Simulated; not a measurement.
# F8Zn2Sr2, PBEsol: a self-consistent calculation at fixed positions

Program: an electronic-structure code (development build), plane waves with its own PAW datasets. The cell matches entry 1529059 of the Crystallography Open Database, at 1.020 times its volume per atom.

## Input

Lengths are in Å, energies in eV and positions fractional. Keys for the starting density, mixing and convergence are left out.

```yaml
crystal:
  lattice:
    - [-2.7420165, 2.7420165, 5.86704961]
    - [2.7420165, -2.7420165, 5.86704961]
    - [2.7420165, 2.7420165, -5.86704961]
  atoms:
    - { symbol: F, position: [0.227, 0.322, 0.385] }
    - { symbol: F, position: [0.072, 0.187, 0.595] }
    - { symbol: F, position: [0.937, 0.842, 0.615] }
    - { symbol: F, position: [0.592, 0.477, 0.405] }
    - { symbol: F, position: [0.523, 0.928, 0.115] }
    - { symbol: F, position: [0.678, 0.063, 0.905] }
    - { symbol: F, position: [0.813, 0.408, 0.885] }
    - { symbol: F, position: [0.158, 0.773, 0.095] }
    - { symbol: Zn, position: [0.0, 0.0, 0.0] }
    - { symbol: Zn, position: [0.75, 0.25, 0.5] }
    - { symbol: Sr, position: [0.5, 0.5, 0.0] }
    - { symbol: Sr, position: [0.25, 0.75, 0.5] }
kpoints:
  mp_grid: { grid: [4, 4, 5], shift: [0.0, 0.0, 0.5] }
magnetization:
  spin_polarized: false
scf:
  occupations: { method: fermi_dirac }
  lower_state_search: "off"
hamiltonian:
  pseudopotentials: { kind: paw }
  xc: pbesol
basis:
  ecutwfc: 420
```

## Result

- Free energy: -19963.8081 eV per cell, -1663.6507 eV per atom (its zero depends on the PAW datasets)
- Energy extrapolated to zero smearing: -19963.8081 eV per cell
- Valence electrons: 100
- k-points at the start of the run: 42
- Spin: not polarised

Electrons near each atom are the smooth valence density's integral over a sphere (radii in Å: F 0.96, Zn 1.40, Sr 1.40). The spheres may overlap, only waves up to 11 Å⁻¹ are summed, and the values aren't ionic charges.

| Atom | Electrons |
|---|---|
| F 1 | 6.74 |
| F 2 | 6.74 |
| F 3 | 6.74 |
| F 4 | 6.74 |
| F 5 | 6.74 |
| F 6 | 6.74 |
| F 7 | 6.74 |
| F 8 | 6.74 |
| Zn 9 | 12.74 |
| Zn 10 | 12.74 |
| Sr 11 | 7.95 |
| Sr 12 | 7.95 |

Long-wave Fourier components of the smooth valence density, as its integral over the cell times exp(-iG·r), in electrons:

| h k l | d, Å | Re | Im |
|---|---|---|---|
| 0 1 0 | 4.968 | 7.23 | -7.23 |
| 0 1 -1 | 4.968 | 7.23 | 7.23 |
| 1 0 0 | 4.968 | 7.23 | 7.23 |
| 1 0 -1 | 4.968 | 7.23 | -7.23 |
| 0 2 -1 | 3.235 | 28.4 | 0.00 |
| 1 1 0 | 3.235 | 28.4 | 0.00 |
| 1 1 -2 | 3.235 | 28.4 | 0.00 |
| 2 0 -1 | 3.235 | 28.4 | 0.00 |
| 1 2 -2 | 3.184 | 10.1 | -10.1 |
| 1 2 -1 | 3.184 | 10.1 | 10.1 |
| 2 1 -2 | 3.184 | 10.1 | 10.1 |
| 2 1 -1 | 3.184 | 10.1 | -10.1 |
| 2 2 -2 | 2.933 | 5.09 | 0.00 |
| 1 -1 1 | 2.742 | -1.65 | 0.00 |

This state isn't known to be the ground state.
